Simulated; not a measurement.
# Rb2O6C6, PBE: a self-consistent calculation at fixed positions

Program: an electronic-structure code (development build), plane waves with its own PAW datasets. The cell is strained, with displaced atoms. It was generated, and needn't be a real material.

## Input

Lengths are in Å, energies in eV and positions fractional. Keys for the starting density, mixing and convergence are left out.

```yaml
crystal:
  lattice:
    - [5.802899, 3.741763, 0.069445]
    - [6.029182, -4.080944, 0.106925]
    - [0.376202, 0.004458, -3.806176]
  atoms:
    - { symbol: Rb, position: [0.679165, 0.651355, 0.887881] }
    - { symbol: Rb, position: [0.348107, 0.324099, 0.074072] }
    - { symbol: O, position: [0.320455, 0.687003, 0.495919] }
    - { symbol: O, position: [0.669224, 0.33217, 0.493486] }
    - { symbol: O, position: [0.314525, 0.995838, 0.790202] }
    - { symbol: O, position: [0.989949, 0.684738, 0.215566] }
    - { symbol: O, position: [0.649712, 0.007569, 0.290926] }
    - { symbol: O, position: [0.994596, 0.340873, 0.716137] }
    - { symbol: C, position: [0.16784, 0.811528, 0.488503] }
    - { symbol: C, position: [0.822807, 0.153544, 0.503675] }
    - { symbol: C, position: [0.162129, 0.993671, 0.610643] }
    - { symbol: C, position: [0.998801, 0.807958, 0.410859] }
    - { symbol: C, position: [0.823987, 0.011854, 0.323789] }
    - { symbol: C, position: [0.997307, 0.190769, 0.603296] }
kpoints:
  mp_grid: { grid: [3, 3, 5], shift: [0.5, 0.5, 0.5] }
magnetization:
  spin_polarized: false
scf:
  occupations: { method: fermi_dirac }
  lower_state_search: "off"
hamiltonian:
  pseudopotentials: { kind: paw }
  xc: pbe
basis:
  ecutwfc: 420
```

## Result

- Free energy: -11436.0245 eV per cell, -816.8589 eV per atom (its zero depends on the PAW datasets)
- Energy extrapolated to zero smearing: -11436.0137 eV per cell
- Valence electrons: 78
- k-points at the start of the run: 23
- Spin: not polarised

Electrons near each atom are the smooth valence density's integral over a sphere (radii in Å: Rb 1.40, O 0.95, C 1.06). The spheres may overlap, only waves up to 11 Å⁻¹ are summed, and the values aren't ionic charges.

| Atom | Electrons |
|---|---|
| Rb 1 | 7.52 |
| Rb 2 | 7.51 |
| O 3 | 6.25 |
| O 4 | 5.85 |
| O 5 | 5.84 |
| O 6 | 5.98 |
| O 7 | 5.97 |
| O 8 | 6.03 |
| C 9 | 6.55 |
| C 10 | 5.42 |
| C 11 | 5.13 |
| C 12 | 5.67 |
| C 13 | 5.56 |
| C 14 | 5.57 |

Long-wave Fourier components of the smooth valence density, as its integral over the cell times exp(-iG·r), in electrons:

| h k l | d, Å | Re | Im |
|---|---|---|---|
| 0 1 0 | 6.692 | 6.13 | 0.23 |
| 1 0 0 | 6.343 | 6.54 | 0.77 |
| 1 1 0 | 5.888 | 6.54 | 0.46 |
| 1 -1 0 | 3.906 | -3.55 | -3.22 |
| 0 0 1 | 3.811 | -14.5 | 0.08 |
| 1 2 0 | 3.592 | -1.61 | 1.81 |
| 2 1 0 | 3.429 | -2.68 | -1.74 |
| 0 1 1 | 3.372 | -0.76 | -1.55 |
| 0 2 0 | 3.346 | -7.06 | -0.03 |
| 1 0 1 | 3.344 | -0.70 | -0.73 |
| 1 1 1 | 3.329 | 5.41 | -0.29 |
| 0 1 -1 | 3.255 | -12.4 | 2.33 |
| 1 0 -1 | 3.195 | -13.6 | -2.45 |
| 2 0 0 | 3.171 | -5.22 | -0.02 |

This state isn't known to be the ground state.
